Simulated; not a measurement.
# Bi3Pd3Gd3, PBE: a self-consistent calculation at fixed positions

Program: an electronic-structure code (development build), plane waves with its own PAW datasets. The cell is a known structure type with other elements put in, then strained and with its atoms displaced. It was generated, and needn't be a real material.

## Input

Lengths are in Å, energies in eV and positions fractional. Keys for the starting density, mixing and convergence are left out.

```yaml
crystal:
  lattice:
    - [3.940988, 6.831466, -0.005019]
    - [-3.940012, 6.830903, -0.007638]
    - [0.001284, -0.003582, 3.886647]
  atoms:
    - { symbol: Bi, position: [0.26, 0.715966, 0.072403] }
    - { symbol: Bi, position: [0.724206, 0.007109, 0.000297] }
    - { symbol: Bi, position: [0.012865, 0.244403, 0.962336] }
    - { symbol: Pd, position: [0.014428, 0.985917, 0.553389] }
    - { symbol: Pd, position: [0.296698, 0.379938, 0.888616] }
    - { symbol: Pd, position: [0.667295, 0.687685, 0.033397] }
    - { symbol: Gd, position: [0.590635, 0.403528, 0.508081] }
    - { symbol: Gd, position: [0.367012, 0.012812, 0.44951] }
    - { symbol: Gd, position: [0.961786, 0.585123, 0.463951] }
kpoints:
  mp_grid: { grid: [3, 3, 5], shift: [0.5, 0.5, 0.5] }
magnetization:
  spin_polarized: false
scf:
  occupations: { method: fermi_dirac }
  lower_state_search: "off"
hamiltonian:
  pseudopotentials: { kind: paw }
  xc: pbe
basis:
  ecutwfc: 420
```

## Result

- Free energy: -86089.4795 eV per cell, -9565.4977 eV per atom (its zero depends on the PAW datasets)
- Energy extrapolated to zero smearing: -86088.1764 eV per cell
- Valence electrons: 153
- k-points at the start of the run: 23
- Spin: not polarised

Electrons near each atom are the smooth valence density's integral over a sphere (radii in Å: Bi 1.40, Pd 1.40, Gd 1.40). The spheres may overlap, only waves up to 11 Å⁻¹ are summed, and the values aren't ionic charges.

| Atom | Electrons |
|---|---|
| Bi 1 | 13.03 |
| Bi 2 | 12.94 |
| Bi 3 | 13.06 |
| Pd 4 | 17.45 |
| Pd 5 | 17.37 |
| Pd 6 | 17.36 |
| Gd 7 | 15.88 |
| Gd 8 | 15.91 |
| Gd 9 | 15.97 |

Long-wave Fourier components of the smooth valence density, as its integral over the cell times exp(-iG·r), in electrons:

| h k l | d, Å | Re | Im |
|---|---|---|---|
| 1 1 0 | 6.831 | -1.10 | -2.10 |
| 1 0 0 | 6.827 | 4.94 | -3.61 |
| 0 1 0 | 6.826 | -2.06 | 2.29 |
| 2 1 0 | 3.943 | 7.14 | -3.85 |
| 1 2 0 | 3.943 | 14.3 | -12.8 |
| 1 -1 0 | 3.941 | 16.9 | -1.98 |
| 0 0 1 | 3.887 | 2.58 | 2.30 |
| 2 2 0 | 3.416 | 14.7 | 9.55 |
| 2 0 0 | 3.413 | 0.85 | -3.07 |
| 0 2 0 | 3.413 | 17.3 | -0.36 |
| 1 1 -1 | 3.381 | -1.73 | 0.22 |
| 0 1 -1 | 3.380 | -23.1 | 6.03 |
| 1 0 -1 | 3.378 | -12.6 | -2.93 |
| 1 0 1 | 3.377 | -3.68 | 6.85 |

This state isn't known to be the ground state.
